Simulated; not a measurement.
# Pr3Pt3Mg3, r2SCAN: a self-consistent calculation at fixed positions

Program: an electronic-structure code (development build), plane waves with its own PAW datasets. The cell is a known structure type with other elements put in, at an estimated volume. It was generated, and needn't be a real material.

## Input

Lengths are in Å, energies in eV and positions fractional. Keys for the starting density, mixing and convergence are left out.

```yaml
crystal:
  lattice:
    - [3.72523649, 6.45229505, 0.0]
    - [-3.72523649, 6.45229505, 0.0]
    - [0.0, 0.0, 4.10432046]
  atoms:
    - { symbol: Pr, position: [0.4124, 0.5876, 0.0] }
    - { symbol: Pr, position: [0.5876, 0.0, 0.0] }
    - { symbol: Pr, position: [0.0, 0.4124, 0.0] }
    - { symbol: Pt, position: [0.0, 0.0, 0.0] }
    - { symbol: Mg, position: [0.7571, 0.2429, 0.5] }
    - { symbol: Mg, position: [0.2429, 0.0, 0.5] }
    - { symbol: Mg, position: [0.0, 0.7571, 0.5] }
    - { symbol: Pt, position: [0.3333, 0.3334, 0.5] }
    - { symbol: Pt, position: [0.6667, 0.6666, 0.5] }
kpoints:
  mp_grid: { grid: [3, 3, 5], shift: [0.0, 0.0, 0.0] }
magnetization:
  spin_polarized: false
scf:
  occupations: { method: fermi_dirac }
  lower_state_search: standard
hamiltonian:
  pseudopotentials: { kind: paw }
  xc: r2scan
basis:
  ecutwfc: 500
```

## Result

- Free energy: -64240.1601 eV per cell, -7137.7956 eV per atom (its zero depends on the PAW datasets)
- Energy extrapolated to zero smearing: -64239.6577 eV per cell
- Valence electrons: 123
- k-points at the start of the run: 23 (the crystal's symmetry wasn't imposed)
- Spin: not polarised

Electrons near each atom are the smooth valence density's integral over a sphere (radii in Å: Pr 1.40, Pt 1.40, Mg 1.40). The spheres may overlap, only waves up to 11 Å⁻¹ are summed, and the values aren't ionic charges.

| Atom | Electrons |
|---|---|
| Pr 1 | 10.43 |
| Pr 2 | 10.43 |
| Pr 3 | 10.43 |
| Pt 4 | 17.10 |
| Mg 5 | 9.10 |
| Mg 6 | 9.10 |
| Mg 7 | 9.10 |
| Pt 8 | 17.07 |
| Pt 9 | 17.07 |

Long-wave Fourier components of the smooth valence density, as its integral over the cell times exp(-iG·r), in electrons:

| h k l | d, Å | Re | Im |
|---|---|---|---|
| 0 1 0 | 6.452 | 2.47 | 0.00 |
| 1 0 0 | 6.452 | 2.49 | 0.00 |
| 1 1 0 | 6.452 | 2.49 | 0.00 |
| 0 0 1 | 4.104 | -14.1 | 0.00 |
| 1 -1 0 | 3.725 | 22.7 | -0.84 |
| 1 2 0 | 3.725 | 22.7 | -0.84 |
| 2 1 0 | 3.725 | 22.7 | 0.84 |
| 0 1 1 | 3.463 | 11.7 | -0.01 |
| 0 1 -1 | 3.463 | 11.7 | 0.01 |
| 1 0 1 | 3.463 | 11.7 | 0.01 |
| 1 0 -1 | 3.463 | 11.7 | 0.00 |
| 1 1 1 | 3.463 | 11.7 | 0.01 |
| 1 1 -1 | 3.463 | 11.7 | 0.00 |
| 0 2 0 | 3.226 | 4.46 | 0.00 |

This state isn't known to be the ground state.
